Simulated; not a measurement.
# In5CoHo, PBE: a self-consistent calculation at fixed positions

Program: an electronic-structure code (development build), plane waves with its own PAW datasets. The cell is disordered. It was generated, and needn't be a real material.

## Input

Lengths are in Å, energies in eV and positions fractional. Keys for the starting density, mixing and convergence are left out.

```yaml
crystal:
  lattice:
    - [4.91836, -0.131027, 0.503325]
    - [-0.986749, 5.209773, 0.148116]
    - [0.149389, 0.230592, 6.647628]
  atoms:
    - { symbol: In, position: [0.218345, 0.237854, 0.090291] }
    - { symbol: In, position: [0.758155, 0.512096, 0.120632] }
    - { symbol: In, position: [0.756316, 0.000968, 0.920609] }
    - { symbol: In, position: [0.950853, 0.572226, 0.586128] }
    - { symbol: Co, position: [0.255358, 0.885018, 0.808771] }
    - { symbol: In, position: [0.289037, 0.741009, 0.20528] }
    - { symbol: Ho, position: [0.718406, 0.043266, 0.447041] }
kpoints:
  mp_grid: { grid: [4, 4, 3], shift: [0.5, 0.0, 0.5] }
magnetization:
  spin_polarized: false
scf:
  occupations: { method: fermi_dirac }
  lower_state_search: "off"
hamiltonian:
  pseudopotentials: { kind: paw }
  xc: pbe
basis:
  ecutwfc: 420
```

## Result

- Free energy: -44429.9619 eV per cell, -6347.1374 eV per atom (its zero depends on the PAW datasets)
- Energy extrapolated to zero smearing: -44429.5604 eV per cell
- Valence electrons: 103
- k-points at the start of the run: 24
- Spin: not polarised

Electrons near each atom are the smooth valence density's integral over a sphere (radii in Å: In 1.40, Co 1.39, Ho 1.40). The spheres may overlap, only waves up to 11 Å⁻¹ are summed, and the values aren't ionic charges.

| Atom | Electrons |
|---|---|
| In 1 | 11.66 |
| In 2 | 11.63 |
| In 3 | 11.65 |
| In 4 | 11.50 |
| Co 5 | 16.45 |
| In 6 | 11.73 |
| Ho 7 | 18.98 |

Long-wave Fourier components of the smooth valence density, as its integral over the cell times exp(-iG·r), in electrons:

| h k l | d, Å | Re | Im |
|---|---|---|---|
| 0 0 1 | 6.578 | 9.23 | -4.79 |
| 0 1 0 | 5.169 | 19.2 | 10.7 |
| 1 0 0 | 4.791 | 6.27 | 5.40 |
| 0 1 1 | 4.245 | -9.49 | 10.9 |
| 1 0 1 | 4.156 | 1.99 | -11.6 |
| 1 -1 0 | 3.970 | -22.8 | 1.36 |
| 0 1 -1 | 3.905 | 6.22 | -12.3 |
| 1 0 -1 | 3.640 | -8.37 | -22.7 |
| 1 -1 1 | 3.475 | 23.2 | -14.5 |
| 1 -1 -1 | 3.328 | 3.63 | -1.86 |
| 0 0 2 | 3.289 | 6.66 | -2.43 |
| 1 1 0 | 3.186 | 1.05 | 1.54 |
| 1 1 1 | 3.046 | 5.50 | -17.4 |
| 1 0 2 | 2.906 | -2.96 | 19.2 |

This state isn't known to be the ground state.
